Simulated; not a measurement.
# Sb4Cu2, a composed functional: a self-consistent calculation at fixed positions

Program: an electronic-structure code (development build), plane waves with its own PAW datasets. The cell is a known structure type with other elements put in, at an estimated volume. It was generated, and needn't be a real material.

## Input

Lengths are in Å, energies in eV and positions fractional. Keys for the starting density, mixing and convergence are left out.

```yaml
crystal:
  lattice:
    - [-3.30360012, 3.30360012, 2.88593702]
    - [3.30360012, -3.30360012, 2.88593702]
    - [3.30360012, 3.30360012, -2.88593702]
  atoms:
    - { symbol: Sb, position: [0.65156, 0.15156, 0.80312] }
    - { symbol: Sb, position: [0.15156, 0.34844, 0.5] }
    - { symbol: Sb, position: [0.34844, 0.84844, 0.19688] }
    - { symbol: Sb, position: [0.84844, 0.65156, 0.5] }
    - { symbol: Cu, position: [0.25, 0.25, 0.0], spin: 1.0 }
    - { symbol: Cu, position: [0.75, 0.75, 0.0], spin: 1.0 }
kpoints:
  mp_grid: { grid: [3, 3, 2], shift: [0, 0, 0] }
magnetization:
  spin_polarized: true
scf:
  occupations: { method: fermi_dirac }
hamiltonian:
  pseudopotentials: { kind: paw }
  xc:
    exchange: hjs_pbesol
    correlation: pbesol
    exx: { coeff: 0.316, omega: 0.2 }
basis:
  ecutwfc: 420
```

## Result

The hybrid ran on the mesh above. Its free energy and density were then corrected to a 4×4×4 mesh, by adding the change that a PBEsol run showed between the two meshes.

- Free energy: -38958.5101 eV per cell, -6493.0850 eV per atom (its zero depends on the PAW datasets)
- Valence electrons: 98
- Spin: collinear, with every site's spin moment under 0.01 μB

Electrons near each atom are the smooth valence density's integral over a sphere (radii in Å: Sb 1.40, Cu 1.40). The spheres may overlap, only waves up to 11 Å⁻¹ are summed, and the values aren't ionic charges.

| Atom | Electrons |
|---|---|
| Sb 1 | 13.00 |
| Sb 2 | 13.01 |
| Sb 3 | 13.00 |
| Sb 4 | 13.01 |
| Cu 5 | 18.39 |
| Cu 6 | 18.39 |

Long-wave Fourier components of the smooth valence density, as its integral over the cell times exp(-iG·r), in electrons:

| h k l | d, Å | Re | Im |
|---|---|---|---|
| 0 0 1 | 4.672 | 18.0 | 0.00 |
| 1 -1 0 | 4.672 | 18.0 | 0.00 |
| 1 -1 1 | 3.304 | 17.9 | 0.00 |
| 1 -1 -1 | 3.304 | 17.9 | 0.00 |
| 1 1 -1 | 2.886 | 5.45 | 0.00 |
| 1 0 1 | 2.630 | -24.2 | 0.00 |
| 0 1 1 | 2.630 | 24.2 | 0.00 |
| 0 1 -2 | 2.630 | -24.2 | 0.00 |
| 1 0 -2 | 2.630 | 24.2 | 0.00 |
| 2 -1 0 | 2.630 | 24.2 | 0.00 |
| 1 -2 0 | 2.630 | -24.2 | 0.00 |
| 1 -2 1 | 2.630 | 24.2 | 0.00 |
| 2 -1 -1 | 2.630 | -24.2 | 0.00 |
| 0 2 -1 | 2.455 | -36.2 | 0.00 |

This state isn't known to be the ground state.
